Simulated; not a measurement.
# Li4Pb2Si2S8, PBE: a self-consistent calculation at fixed positions

Program: an electronic-structure code (development build), plane waves with its own PAW datasets. The cell is a slab in vacuum. It was generated, and needn't be a real material.

## Input

Lengths are in Å, energies in eV and positions fractional. Keys for the starting density, mixing and convergence are left out.

```yaml
crystal:
  lattice:
    - [10.160158, 0.0, 0.0]
    - [-0.904803, 5.965648, 0.0]
    - [0.0, 0.0, 23.33196094]
  atoms:
    - { symbol: Li, position: [0.948793, 0.630035, 0.43281505] }
    - { symbol: Li, position: [0.382692, 0.299509, 0.54098033] }
    - { symbol: Li, position: [0.682094, 0.960695, 0.49340412] }
    - { symbol: Li, position: [0.148961, 0.725606, 0.60117119] }
    - { symbol: Pb, position: [0.547032, 0.465001, 0.39882881] }
    - { symbol: Pb, position: [0.02682, 0.197495, 0.51726299] }
    - { symbol: Si, position: [0.295104, 0.76522, 0.45969234] }
    - { symbol: Si, position: [0.773709, 0.517187, 0.57495126] }
    - { symbol: S, position: [0.829572, 0.284076, 0.42771613] }
    - { symbol: S, position: [0.28432, 0.96088, 0.54326176] }
    - { symbol: S, position: [0.28535, 0.441971, 0.47405667] }
    - { symbol: S, position: [0.748549, 0.151951, 0.5779997] }
    - { symbol: S, position: [0.12786, 0.895005, 0.41115982] }
    - { symbol: S, position: [0.599255, 0.608249, 0.52022873] }
    - { symbol: S, position: [0.483375, 0.928509, 0.42190228] }
    - { symbol: S, position: [0.963217, 0.660266, 0.54502368] }
kpoints:
  mp_grid: { grid: [2, 3, 1], shift: [0.5, 0.0, 0.0] }
magnetization:
  spin_polarized: false
scf:
  occupations: { method: fermi_dirac }
hamiltonian:
  pseudopotentials: { kind: paw }
  xc: pbe
basis:
  ecutwfc: 420
efield:
  axis: 3
  dipole_correction: true
```

## Result

- Free energy: -33127.9458 eV per cell, -2070.4966 eV per atom (its zero depends on the PAW datasets)
- Energy extrapolated to zero smearing: -33127.8826 eV per cell
- Valence electrons: 96
- k-points at the start of the run: 3
- Spin: not polarised

Electrons near each atom are the smooth valence density's integral over a sphere (radii in Å: Li 1.40, Pb 1.40, Si 1.40, S 1.32). The spheres may overlap, only waves up to 11 Å⁻¹ are summed, and the values aren't ionic charges.

| Atom | Electrons |
|---|---|
| Li 1 | 2.89 |
| Li 2 | 3.17 |
| Li 3 | 2.87 |
| Li 4 | 2.76 |
| Pb 5 | 11.73 |
| Pb 6 | 11.79 |
| Si 7 | 3.93 |
| Si 8 | 3.47 |
| S 9 | 5.14 |
| S 10 | 5.41 |
| S 11 | 5.57 |
| S 12 | 5.28 |
| S 13 | 5.24 |
| S 14 | 5.26 |
| S 15 | 5.30 |
| S 16 | 5.41 |

Long-wave Fourier components of the smooth valence density, as its integral over the cell times exp(-iG·r), in electrons:

| h k l | d, Å | Re | Im |
|---|---|---|---|
| 0 0 1 | 23.332 | -87.0 | -7.55 |
| 0 0 2 | 11.666 | 63.4 | 11.0 |
| 1 0 0 | 10.045 | 0.48 | 0.67 |
| 1 0 1 | 9.226 | -2.93 | 8.69 |
| 1 0 -1 | 9.226 | -0.96 | -8.20 |
| 0 0 3 | 7.777 | -33.7 | -8.47 |
| 1 0 2 | 7.612 | 7.26 | -16.2 |
| 1 0 -2 | 7.612 | 3.76 | 11.1 |
| 1 0 3 | 6.150 | -11.4 | 19.1 |
| 1 0 -3 | 6.150 | -7.01 | -8.76 |
| 0 1 0 | 5.966 | -6.00 | -5.00 |
| 0 0 4 | 5.833 | 7.60 | 0.97 |
| 0 1 1 | 5.780 | 5.10 | 9.36 |
| 0 1 -1 | 5.780 | 4.33 | 0.64 |

This state isn't known to be the ground state.
